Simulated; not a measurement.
# As4S8Na4, BLYP: a self-consistent calculation at fixed positions

Program: an electronic-structure code (development build), plane waves with its own PAW datasets. The cell matches entry 8103561 of the Crystallography Open Database, at 1.040 times its volume per atom.

## Input

Lengths are in Å, energies in eV and positions fractional. Keys for the starting density, mixing and convergence are left out.

```yaml
crystal:
  lattice:
    - [5.943887, 0.0, 0.0]
    - [0.0, 11.453152, 0.0]
    - [-0.291247, 0.0, 5.651707]
  atoms:
    - { symbol: As, position: [0.4612, 0.141, 0.7786] }
    - { symbol: As, position: [0.5388, 0.641, 0.7214] }
    - { symbol: As, position: [0.5388, 0.859, 0.2214] }
    - { symbol: As, position: [0.4612, 0.359, 0.2786] }
    - { symbol: S, position: [0.5235, 0.1604, 0.3693] }
    - { symbol: S, position: [0.4765, 0.6604, 0.1307] }
    - { symbol: S, position: [0.4765, 0.8396, 0.6307] }
    - { symbol: S, position: [0.5235, 0.3396, 0.8693] }
    - { symbol: Na, position: [0.0094, 0.1249, 0.269] }
    - { symbol: Na, position: [0.9906, 0.6249, 0.231] }
    - { symbol: Na, position: [0.9906, 0.8751, 0.731] }
    - { symbol: Na, position: [0.0094, 0.3751, 0.769] }
    - { symbol: S, position: [0.0906, 0.3756, 0.275] }
    - { symbol: S, position: [0.9094, 0.8756, 0.225] }
    - { symbol: S, position: [0.9094, 0.6244, 0.725] }
    - { symbol: S, position: [0.0906, 0.1244, 0.775] }
kpoints:
  mp_grid: { grid: [3, 2, 3], shift: [0.0, 0.5, 0.0] }
magnetization:
  spin_polarized: false
scf:
  occupations: { method: fermi_dirac }
  lower_state_search: "off"
hamiltonian:
  pseudopotentials: { kind: paw }
  xc: blyp
basis:
  ecutwfc: 420
```

## Result

- Free energy: -32687.8671 eV per cell, -2042.9917 eV per atom (its zero depends on the PAW datasets)
- Energy extrapolated to zero smearing: -32687.8670 eV per cell
- Valence electrons: 144
- k-points at the start of the run: 5
- Spin: not polarised

Electrons near each atom are the smooth valence density's integral over a sphere (radii in Å: As 1.40, S 1.32, Na 1.40). The spheres may overlap, only waves up to 11 Å⁻¹ are summed, and the values aren't ionic charges.

| Atom | Electrons |
|---|---|
| As 1 | 14.02 |
| As 2 | 14.02 |
| As 3 | 14.02 |
| As 4 | 14.02 |
| S 5 | 5.32 |
| S 6 | 5.32 |
| S 7 | 5.32 |
| S 8 | 5.32 |
| Na 9 | 8.24 |
| Na 10 | 8.24 |
| Na 11 | 8.24 |
| Na 12 | 8.24 |
| S 13 | 5.37 |
| S 14 | 5.37 |
| S 15 | 5.37 |
| S 16 | 5.37 |

Long-wave Fourier components of the smooth valence density, as the integral over the cell of the density times exp(-iG·r), in electrons:

| h k l | d, Å | Re | Im |
|---|---|---|---|
| 1 0 0 | 5.936 | -21.4 | 0.00 |
| 0 2 0 | 5.727 | -18.5 | 0.00 |
| 1 1 0 | 5.270 | -15.7 | 0.00 |
| 1 -1 0 | 5.270 | 15.7 | 0.00 |
| 0 1 1 | 5.068 | -1.38 | 0.00 |
| 0 1 -1 | 5.068 | -1.38 | 0.00 |
| 1 2 0 | 4.121 | 15.7 | 0.00 |
| 1 -2 0 | 4.121 | 15.7 | 0.00 |
| 0 2 1 | 4.023 | 20.7 | 0.00 |
| 0 2 -1 | 4.023 | -20.7 | 0.00 |
| 1 1 -1 | 3.945 | -13.2 | 0.00 |
| 1 -1 -1 | 3.945 | -13.2 | 0.00 |
| 1 1 1 | 3.769 | 10.9 | 0.00 |
| 1 -1 1 | 3.769 | 10.9 | 0.00 |

This state isn't known to be the ground state.
